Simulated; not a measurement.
# Te6RePd, a composed functional: a self-consistent calculation at fixed positions

Program: an electronic-structure code (development build), plane waves with its own PAW datasets. The cell is a known structure type with other elements put in, then strained and with its atoms displaced. It was generated, and needn't be a real material.

## Input

Lengths are in Å, energies in eV and positions fractional. Keys for the starting density, mixing and convergence are left out.

```yaml
crystal:
  lattice:
    - [6.481831, 0.000326, 0.000507]
    - [-3.240633, 5.61293, -0.001402]
    - [-3.240343, 1.869616, 6.11859]
  atoms:
    - { symbol: Te, position: [0.31922, 0.116652, 0.744443] }
    - { symbol: Te, position: [0.938953, 0.412878, 0.763929] }
    - { symbol: Te, position: [0.595681, 0.748765, 0.746737] }
    - { symbol: Te, position: [0.76481, 0.889167, 0.2629] }
    - { symbol: Te, position: [0.102965, 0.568776, 0.260695] }
    - { symbol: Te, position: [0.422825, 0.226893, 0.29123] }
    - { symbol: Re, position: [0.503328, 0.492308, 0.502785] }
    - { symbol: Pd, position: [0.986888, 0.006382, 0.988582] }
kpoints:
  mp_grid: { grid: [2, 2, 2], shift: [0, 0, 0] }
magnetization:
  spin_polarized: false
scf:
  occupations: { method: fermi_dirac, width: 0.0787 }
hamiltonian:
  pseudopotentials: { kind: paw }
  xc:
    exchange: pbe
    correlation: pbe
    exx: { coeff: 0.125, omega: 0.268 }
basis:
  ecutwfc: 420
```

## Result

The hybrid ran on the mesh above. Its free energy and density were then corrected to a 4×4×3 mesh, by adding the change that a PBE run showed between the two meshes.

- Free energy: -59733.4059 eV per cell, -7466.6757 eV per atom (its zero depends on the PAW datasets)
- Valence electrons: 129
- k-points at the start of the run: 8
- Spin: not polarised

Electrons near each atom are the smooth valence density's integral over a sphere (radii in Å: Te 1.40, Re 1.40, Pd 1.40). The spheres may overlap, only waves up to 11 Å⁻¹ are summed, and the values aren't ionic charges.

| Atom | Electrons |
|---|---|
| Te 1 | 14.19 |
| Te 2 | 14.07 |
| Te 3 | 14.07 |
| Te 4 | 14.09 |
| Te 5 | 14.05 |
| Te 6 | 14.08 |
| Re 7 | 14.12 |
| Pd 8 | 17.48 |

Long-wave Fourier components of the smooth valence density, as its integral over the cell times exp(-iG·r), in electrons:

| h k l | d, Å | Re | Im |
|---|---|---|---|
| 0 0 1 | 6.119 | -1.93 | 1.83 |
| 0 1 0 | 5.368 | 1.73 | -2.77 |
| 1 0 0 | 5.368 | -0.88 | 1.02 |
| 1 -1 -1 | 5.367 | 1.14 | 6.34 |
| 1 -1 0 | 4.789 | 25.7 | 1.13 |
| 1 0 -1 | 4.789 | 31.2 | 6.26 |
| 0 1 1 | 4.788 | 28.4 | 1.05 |
| 0 1 -1 | 3.554 | 18.1 | 1.85 |
| 1 0 1 | 3.553 | 24.6 | -0.70 |
| 1 -1 -2 | 3.552 | 20.8 | -1.10 |
| 2 -1 -1 | 3.241 | -2.44 | 7.00 |
| 1 1 0 | 3.241 | -15.6 | 5.68 |
| 1 -2 -1 | 3.241 | -4.77 | 4.11 |
| 1 -1 1 | 3.073 | 1.16 | 3.33 |

This state isn't known to be the ground state.
